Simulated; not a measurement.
# Ho4B8, a composed functional: a self-consistent calculation at fixed positions

Program: an electronic-structure code (development build), plane waves with its own PAW datasets. The cell is a known structure type with other elements put in, at an estimated volume. It was generated, and needn't be a real material.

## Input

Lengths are in Å, energies in eV and positions fractional. Keys for the starting density, mixing and convergence are left out.

```yaml
crystal:
  lattice:
    - [2.761613, 4.78325, 0.0]
    - [-2.761613, 4.78325, 0.0]
    - [0.0, 0.0, 8.959972]
  atoms:
    - { symbol: Ho, position: [0.3333, 0.3334, 0.0619] }
    - { symbol: Ho, position: [0.6666, 0.6667, 0.5619] }
    - { symbol: Ho, position: [0.3333, 0.3334, 0.4381] }
    - { symbol: Ho, position: [0.6667, 0.6667, 0.9381] }
    - { symbol: B, position: [0.0, 0.0, 0.0] }
    - { symbol: B, position: [0.0, 0.0, 0.5] }
    - { symbol: B, position: [0.83129, 0.83129, 0.25] }
    - { symbol: B, position: [0.16871, 0.66258, 0.75] }
    - { symbol: B, position: [0.33742, 0.83129, 0.25] }
    - { symbol: B, position: [0.16871, 0.16871, 0.75] }
    - { symbol: B, position: [0.83129, 0.33742, 0.25] }
    - { symbol: B, position: [0.66258, 0.16871, 0.75] }
kpoints:
  mp_grid: { grid: [4, 4, 2], shift: [0.0, 0.0, 0.0] }
magnetization:
  spin_polarized: false
scf:
  occupations: { method: fermi_dirac }
  lower_state_search: standard
hamiltonian:
  pseudopotentials: { kind: paw }
  xc: { exchange: r2scan, correlation: pbesol }
basis:
  ecutwfc: 500
```

## Result

- Free energy: -46596.4161 eV per cell, -3883.0347 eV per atom (its zero depends on the PAW datasets)
- Energy extrapolated to zero smearing: -46595.6454 eV per cell
- Valence electrons: 108
- k-points at the start of the run: 14
- Spin: not polarised

Electrons near each atom are the smooth valence density's integral over a sphere (radii in Å: Ho 1.40, B 1.15). The spheres may overlap, only waves up to 11 Å⁻¹ are summed, and the values aren't ionic charges.

| Atom | Electrons |
|---|---|
| Ho 1 | 18.77 |
| Ho 2 | 18.77 |
| Ho 3 | 18.77 |
| Ho 4 | 18.77 |
| B 5 | 2.04 |
| B 6 | 2.04 |
| B 7 | 2.07 |
| B 8 | 2.07 |
| B 9 | 2.07 |
| B 10 | 2.07 |
| B 11 | 2.07 |
| B 12 | 2.07 |

Long-wave Fourier components of the smooth valence density, as the integral over the cell of the density times exp(-iG·r), in electrons:

| h k l | d, Å | Re | Im |
|---|---|---|---|
| 0 1 0 | 4.783 | -27.8 | 0.01 |
| 1 0 0 | 4.783 | -27.8 | -0.01 |
| 1 1 0 | 4.783 | -27.8 | 0.01 |
| 0 0 2 | 4.480 | 39.0 | 0.00 |
| 0 1 1 | 4.220 | -17.8 | 0.01 |
| 0 1 -1 | 4.220 | 17.8 | -0.01 |
| 1 0 1 | 4.220 | -17.8 | 0.00 |
| 1 0 -1 | 4.220 | 17.8 | 0.01 |
| 1 1 1 | 4.220 | 17.8 | 0.00 |
| 1 1 -1 | 4.220 | -17.8 | 0.01 |
| 0 1 2 | 3.270 | -18.6 | 0.01 |
| 0 1 -2 | 3.270 | -18.6 | 0.01 |
| 1 0 2 | 3.270 | -18.6 | 0.00 |
| 1 0 -2 | 3.270 | -18.6 | -0.01 |

This state isn't known to be the ground state. Spin polarisation was switched off, and a magnetic state may lie much lower.
